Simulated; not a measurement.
# Fe2Cs2Te2, PBE: a self-consistent calculation at fixed positions

Program: an electronic-structure code (development build), plane waves with its own PAW datasets. The cell is a known structure type with other elements put in, then strained and with its atoms displaced. It was generated, and needn't be a real material.

## Input

Lengths are in Å, energies in eV and positions fractional. Keys for the starting density, mixing and convergence are left out.

```yaml
crystal:
  lattice:
    - [4.839323, 0.015075, -0.012711]
    - [0.015075, 4.831703, -0.027202]
    - [-0.020634, -0.044157, 7.829322]
  atoms:
    - { symbol: Fe, position: [0.80227, 0.252252, 0.504573] }
    - { symbol: Fe, position: [0.27799, 0.714329, 0.504392] }
    - { symbol: Cs, position: [0.312618, 0.233815, 0.189734] }
    - { symbol: Cs, position: [0.73908, 0.721703, 0.84991] }
    - { symbol: Te, position: [0.2147, 0.248557, 0.712557] }
    - { symbol: Te, position: [0.801513, 0.690603, 0.268086] }
kpoints:
  mp_grid: { grid: [4, 4, 3], shift: [0.0, 0.0, 0.5] }
magnetization:
  spin_polarized: false
scf:
  occupations: { method: fermi_dirac }
  lower_state_search: "off"
hamiltonian:
  pseudopotentials: { kind: paw }
  xc: pbe
basis:
  ecutwfc: 420
```

## Result

- Free energy: -34259.2669 eV per cell, -5709.8778 eV per atom (its zero depends on the PAW datasets)
- Energy extrapolated to zero smearing: -34259.0381 eV per cell
- Valence electrons: 82
- k-points at the start of the run: 26
- Spin: not polarised

Electrons near each atom are the smooth valence density's integral over a sphere (radii in Å: Fe 1.40, Cs 1.40, Te 1.40). The spheres may overlap, only waves up to 11 Å⁻¹ are summed, and the values aren't ionic charges.

| Atom | Electrons |
|---|---|
| Fe 1 | 15.18 |
| Fe 2 | 15.08 |
| Cs 3 | 6.75 |
| Cs 4 | 6.74 |
| Te 5 | 14.14 |
| Te 6 | 14.13 |

Long-wave Fourier components of the smooth valence density, as its integral over the cell times exp(-iG·r), in electrons:

| h k l | d, Å | Re | Im |
|---|---|---|---|
| 0 0 1 | 7.829 | -28.3 | -0.37 |
| 1 0 0 | 4.839 | 6.39 | -0.43 |
| 0 1 0 | 4.831 | -8.28 | -1.27 |
| 0 1 -1 | 4.132 | -10.8 | -0.29 |
| 1 0 -1 | 4.126 | -18.1 | 2.79 |
| 1 0 1 | 4.107 | 10.3 | 3.38 |
| 0 1 1 | 4.091 | 17.3 | 5.96 |
| 0 0 2 | 3.914 | -0.37 | -2.94 |
| 1 1 0 | 3.430 | -4.25 | -6.31 |
| 1 -1 0 | 3.409 | 2.40 | 1.85 |
| 1 1 -1 | 3.155 | -25.9 | 2.39 |
| 1 -1 1 | 3.130 | 12.3 | -7.60 |
| 1 1 1 | 3.128 | -19.2 | 5.27 |
| 1 -1 -1 | 3.120 | 31.4 | -9.90 |

This state isn't known to be the ground state.
